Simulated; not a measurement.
# Hg2La2Cs2Se6, r2SCAN: a self-consistent calculation at fixed positions

Program: an electronic-structure code (development build), plane waves with its own PAW datasets. The cell matches entry 4313796 of the Crystallography Open Database, at 1.006 times its volume per atom.

## Input

Lengths are in Å, energies in eV and positions fractional. Keys for the starting density, mixing and convergence are left out.

```yaml
crystal:
  lattice:
    - [4.409212, 0.0, 0.0]
    - [2.204606, -7.880056, 0.0]
    - [0.0, 0.0, -11.428558]
  atoms:
    - { symbol: Hg, position: [0.45581, 0.08838, 0.75] }
    - { symbol: Hg, position: [0.54419, 0.91162, 0.25] }
    - { symbol: La, position: [0.0, 0.0, 0.0] }
    - { symbol: La, position: [0.0, 0.0, 0.5] }
    - { symbol: Cs, position: [0.74254, 0.51492, 0.75] }
    - { symbol: Cs, position: [0.25746, 0.48508, 0.25] }
    - { symbol: Se, position: [0.37349, 0.25302, 0.9474] }
    - { symbol: Se, position: [0.62651, 0.74698, 0.4474] }
    - { symbol: Se, position: [0.62651, 0.74698, 0.0526] }
    - { symbol: Se, position: [0.37349, 0.25302, 0.5526] }
    - { symbol: Se, position: [0.06187, 0.87626, 0.75] }
    - { symbol: Se, position: [0.93813, 0.12374, 0.25] }
kpoints:
  mp_grid: { grid: [4, 3, 2], shift: [0.0, 0.0, 0.0] }
magnetization:
  spin_polarized: false
scf:
  occupations: { method: gaussian, width: 0.0382 }
  lower_state_search: "off"
hamiltonian:
  pseudopotentials: { kind: paw }
  xc: r2scan
basis:
  ecutwfc: 500
```

## Result

- Free energy: -84443.7710 eV per cell, -7036.9809 eV per atom (its zero depends on the PAW datasets)
- Energy extrapolated to zero smearing: -84443.7710 eV per cell
- Valence electrons: 176
- k-points at the start of the run: 14
- Spin: not polarised

Electrons near each atom are the smooth valence density's integral over a sphere (radii in Å: Hg 1.40, La 1.40, Cs 1.40, Se 1.40). The spheres may overlap, only waves up to 11 Å⁻¹ are summed, and the values aren't ionic charges.

| Atom | Electrons |
|---|---|
| Hg 1 | 18.63 |
| Hg 2 | 18.63 |
| La 3 | 8.14 |
| La 4 | 8.14 |
| Cs 5 | 6.69 |
| Cs 6 | 6.69 |
| Se 7 | 15.09 |
| Se 8 | 15.09 |
| Se 9 | 15.09 |
| Se 10 | 15.09 |
| Se 11 | 15.11 |
| Se 12 | 15.11 |

Long-wave Fourier components of the smooth valence density, as its integral over the cell times exp(-iG·r), in electrons:

| h k l | d, Å | Re | Im |
|---|---|---|---|
| 0 1 0 | 7.880 | 55.2 | 0.00 |
| 0 1 1 | 6.487 | 16.0 | 0.00 |
| 0 1 -1 | 6.487 | -16.0 | 0.00 |
| 0 0 2 | 5.714 | -14.8 | 0.00 |
| 0 1 2 | 4.626 | -23.2 | 0.00 |
| 0 1 -2 | 4.626 | -23.2 | 0.00 |
| 1 0 0 | 4.246 | -30.4 | 0.00 |
| 1 1 0 | 4.246 | -30.4 | 0.00 |
| 1 0 1 | 3.980 | 20.5 | 0.00 |
| 1 0 -1 | 3.980 | -20.5 | 0.00 |
| 1 1 1 | 3.980 | -20.5 | 0.00 |
| 1 1 -1 | 3.980 | 20.5 | 0.00 |
| 0 2 0 | 3.940 | -16.6 | 0.00 |
| 0 2 1 | 3.725 | 2.15 | 0.00 |

This state isn't known to be the ground state.
